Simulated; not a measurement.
# Cs2Tm2H2Te6, r2SCAN: a self-consistent calculation at fixed positions

Program: an electronic-structure code (development build), plane waves with its own PAW datasets. The cell is a known structure type with other elements put in, at an estimated volume. It was generated, and needn't be a real material.

## Input

Lengths are in Å, energies in eV and positions fractional. Keys for the starting density, mixing and convergence are left out.

```yaml
crystal:
  lattice:
    - [4.320382, 0.0, 0.0]
    - [2.160191, -8.304642, 0.0]
    - [0.0, 0.0, -11.444922]
  atoms:
    - { symbol: Cs, position: [0.74493, 0.51014, 0.75] }
    - { symbol: Cs, position: [0.25507, 0.48986, 0.25] }
    - { symbol: Tm, position: [0.0, 0.0, 0.0] }
    - { symbol: Tm, position: [0.0, 0.0, 0.5] }
    - { symbol: H, position: [0.46039, 0.07922, 0.75] }
    - { symbol: H, position: [0.53961, 0.92078, 0.25] }
    - { symbol: Te, position: [0.37837, 0.24326, 0.94548] }
    - { symbol: Te, position: [0.62163, 0.75674, 0.44548] }
    - { symbol: Te, position: [0.62163, 0.75674, 0.05452] }
    - { symbol: Te, position: [0.37837, 0.24326, 0.55452] }
    - { symbol: Te, position: [0.05891, 0.88218, 0.75] }
    - { symbol: Te, position: [0.94109, 0.11782, 0.25] }
kpoints:
  mp_grid: { grid: [4, 2, 2], shift: [0.0, 0.5, 0.0] }
magnetization:
  spin_polarized: false
scf:
  occupations: { method: fermi_dirac }
  lower_state_search: standard
hamiltonian:
  pseudopotentials: { kind: paw }
  xc: r2scan
basis:
  ecutwfc: 500
```

## Result

- Free energy: -79223.5939 eV per cell, -6601.9662 eV per atom (its zero depends on the PAW datasets)
- Energy extrapolated to zero smearing: -79223.2104 eV per cell
- Valence electrons: 162
- k-points at the start of the run: 8
- Spin: not polarised

Electrons near each atom are the smooth valence density's integral over a sphere (radii in Å: Cs 1.40, Tm 1.40, H 0.66, Te 1.40). The spheres may overlap, only waves up to 11 Å⁻¹ are summed, and the values aren't ionic charges.

| Atom | Electrons |
|---|---|
| Cs 1 | 6.70 |
| Cs 2 | 6.70 |
| Tm 3 | 20.80 |
| Tm 4 | 20.80 |
| H 5 | 0.40 |
| H 6 | 0.40 |
| Te 7 | 14.10 |
| Te 8 | 14.10 |
| Te 9 | 14.10 |
| Te 10 | 14.10 |
| Te 11 | 14.08 |
| Te 12 | 14.08 |

Long-wave Fourier components of the smooth valence density, as its integral over the cell times exp(-iG·r), in electrons:

| h k l | d, Å | Re | Im |
|---|---|---|---|
| 0 1 0 | 8.305 | 53.9 | 0.00 |
| 0 1 1 | 6.722 | -0.08 | 0.00 |
| 0 1 -1 | 6.722 | 0.08 | 0.00 |
| 0 0 2 | 5.723 | 40.8 | 0.00 |
| 0 1 2 | 4.712 | 30.7 | 0.00 |
| 0 1 -2 | 4.712 | 30.7 | 0.00 |
| 1 0 0 | 4.181 | 22.7 | 0.00 |
| 1 1 0 | 4.181 | 22.7 | 0.00 |
| 0 2 0 | 4.152 | 1.75 | 0.00 |
| 1 0 1 | 3.927 | 10.2 | 0.00 |
| 1 0 -1 | 3.927 | -10.2 | 0.00 |
| 1 1 1 | 3.927 | -10.2 | 0.00 |
| 1 1 -1 | 3.927 | 10.2 | 0.00 |
| 0 2 1 | 3.903 | -19.1 | 0.00 |

This state isn't known to be the ground state.
